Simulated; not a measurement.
# S2CuNi, PBE: a self-consistent calculation at fixed positions

Program: an electronic-structure code (development build), plane waves with its own PAW datasets. The cell is a known structure type with other elements put in, at an estimated volume. It was generated, and needn't be a real material.

## Input

Lengths are in Å, energies in eV and positions fractional. Keys for the starting density, mixing and convergence are left out.

```yaml
crystal:
  lattice:
    - [1.7307392, 2.99772718, 0.0]
    - [-1.7307392, 2.99772718, 0.0]
    - [0.0, -1.99848111, 6.1919586]
  atoms:
    - { symbol: S, position: [0.735, 0.735, 0.205] }
    - { symbol: S, position: [0.2579, 0.2579, 0.7737] }
    - { symbol: Cu, position: [0.8517, 0.8517, 0.5551], spin: 1, spin_axis: [1.0, 0.0, 0.0] }
    - { symbol: Ni, position: [0.0, 0.0, 0.0], spin: 2, spin_axis: [1.0, 0.0, 0.0] }
kpoints:
  mp_grid: { grid: [6, 6, 3], shift: [0.5, 0.5, 0.5] }
magnetization:
  noncollinear: true
  spin_orbit: false
  spin_spiral: { q: [0.5, 0.0, 0.0] }
scf:
  occupations: { method: fermi_dirac, width: 0.0234 }
hamiltonian:
  pseudopotentials: { kind: paw }
  xc: pbe
basis:
  ecutwfc: 420
```

## Result

- Free energy: -14269.8146 eV per cell, -3567.4537 eV per atom (its zero depends on the PAW datasets)
- Energy extrapolated to zero smearing: -14269.8127 eV per cell
- Valence electrons: 49
- k-points at the start of the run: 54
- Spin: spinor wavefunctions

Electrons near each atom are the smooth valence density's integral over a sphere (radii in Å: S 1.32, Cu 1.40, Ni 1.38). The spheres may overlap, only waves up to 11 Å⁻¹ are summed, and the values aren't ionic charges. The spin moments are the program's own, under a smooth weight round each atom that overlaps its neighbours', so an atom can show some of a neighbour's spin and they needn't add up to the total. Each is in the spiral's frame at its atom.

| Atom | Electrons | Spin moment (x, y, z), μB |
|---|---|---|
| S 1 | 5.37 | 0.01, 0.01, 0.00 |
| S 2 | 5.42 | 0.00, 0.00, 0.00 |
| Cu 3 | 18.61 | 0.00, 0.00, 0.00 |
| Ni 4 | 17.63 | 0.24, 0.00, 0.00 |

Long-wave Fourier components of the smooth valence density, as its integral over the cell times exp(-iG·r), in electrons:

| h k l | d, Å | Re | Im |
|---|---|---|---|
| 0 0 1 | 6.192 | 2.16 | 6.10 |
| 0 0 2 | 3.096 | 20.2 | -10.1 |
| 1 1 -1 | 2.959 | 21.7 | -11.6 |
| 0 1 0 | 2.959 | 21.7 | 11.6 |
| 1 0 0 | 2.959 | 21.7 | 11.6 |
| 1 1 0 | 2.853 | 4.45 | 13.4 |
| 0 1 -1 | 2.853 | 4.45 | -13.4 |
| 1 0 -1 | 2.853 | 4.45 | -13.4 |
| 0 1 1 | 2.519 | 4.65 | -7.06 |
| 1 1 -2 | 2.519 | 4.65 | 7.06 |
| 1 0 1 | 2.519 | 4.65 | -7.06 |
| 1 1 1 | 2.333 | 10.1 | -12.8 |
| 0 1 -2 | 2.333 | 10.1 | 12.8 |
| 1 0 -2 | 2.333 | 10.1 | 12.8 |

This state isn't known to be the ground state.
